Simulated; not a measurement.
# K2CdSe2O6, r2SCAN: a self-consistent calculation at fixed positions

Program: an electronic-structure code (development build), plane waves with its own PAW datasets. The cell matches entry 1560327 of the Crystallography Open Database, at 0.973 times its volume per atom.

## Input

Lengths are in Å, energies in eV and positions fractional. Keys for the starting density, mixing and convergence are left out.

```yaml
crystal:
  lattice:
    - [5.64518, 0.0, 0.0]
    - [-2.82259, 4.888869, 0.0]
    - [0.0, -3.259243, 6.258198]
  atoms:
    - { symbol: K, position: [0.80396, 0.60782, 0.41178] }
    - { symbol: K, position: [0.19604, 0.39218, 0.58822] }
    - { symbol: Cd, position: [0.0, 0.0, 0.0] }
    - { symbol: Se, position: [0.624, 0.2479, 0.8719] }
    - { symbol: Se, position: [0.376, 0.7521, 0.1281] }
    - { symbol: O, position: [0.74196, 0.01822, 0.76018] }
    - { symbol: O, position: [0.74196, 0.48392, 0.76018] }
    - { symbol: O, position: [0.27626, 0.01822, 0.76018] }
    - { symbol: O, position: [0.25804, 0.98178, 0.23982] }
    - { symbol: O, position: [0.72374, 0.98178, 0.23982] }
    - { symbol: O, position: [0.25804, 0.51608, 0.23982] }
kpoints:
  mp_grid: { grid: [4, 4, 3], shift: [0.0, 0.5, 0.5] }
magnetization:
  spin_polarized: false
scf:
  occupations: { method: fermi_dirac }
  lower_state_search: "off"
hamiltonian:
  pseudopotentials: { kind: paw }
  xc: r2scan
basis:
  ecutwfc: 500
```

## Result

- Free energy: -25720.7359 eV per cell, -2338.2487 eV per atom (its zero depends on the PAW datasets)
- Energy extrapolated to zero smearing: -25720.7359 eV per cell
- Valence electrons: 106
- k-points at the start of the run: 24
- Spin: not polarised

Electrons near each atom are the smooth valence density's integral over a sphere (radii in Å: K 1.40, Cd 1.40, Se 1.40, O 0.95). The spheres may overlap, only waves up to 11 Å⁻¹ are summed, and the values aren't ionic charges.

| Atom | Electrons |
|---|---|
| K 1 | 7.84 |
| K 2 | 7.84 |
| Cd 3 | 18.66 |
| Se 4 | 17.19 |
| Se 5 | 17.19 |
| O 6 | 5.81 |
| O 7 | 5.81 |
| O 8 | 5.81 |
| O 9 | 5.81 |
| O 10 | 5.81 |
| O 11 | 5.81 |

Long-wave Fourier components of the smooth valence density, as its integral over the cell times exp(-iG·r), in electrons:

| h k l | d, Å | Re | Im |
|---|---|---|---|
| 0 0 1 | 6.258 | 26.8 | 0.00 |
| 1 -1 0 | 4.731 | -0.41 | 0.00 |
| 0 1 -1 | 4.731 | -0.39 | 0.00 |
| 1 0 0 | 4.731 | -0.39 | 0.00 |
| 0 1 0 | 4.336 | 16.8 | 0.00 |
| 1 0 -1 | 4.336 | 16.8 | 0.00 |
| 1 -1 1 | 4.336 | 16.8 | 0.00 |
| 1 -1 -1 | 3.386 | -15.7 | 0.00 |
| 0 1 -2 | 3.386 | -15.7 | 0.00 |
| 1 0 1 | 3.386 | -15.7 | 0.00 |
| 0 0 2 | 3.129 | -9.59 | 0.00 |
| 0 1 1 | 2.978 | 42.0 | 0.00 |
| 1 0 -2 | 2.978 | 42.0 | 0.00 |
| 1 -1 2 | 2.978 | 42.0 | 0.00 |

This state isn't known to be the ground state.
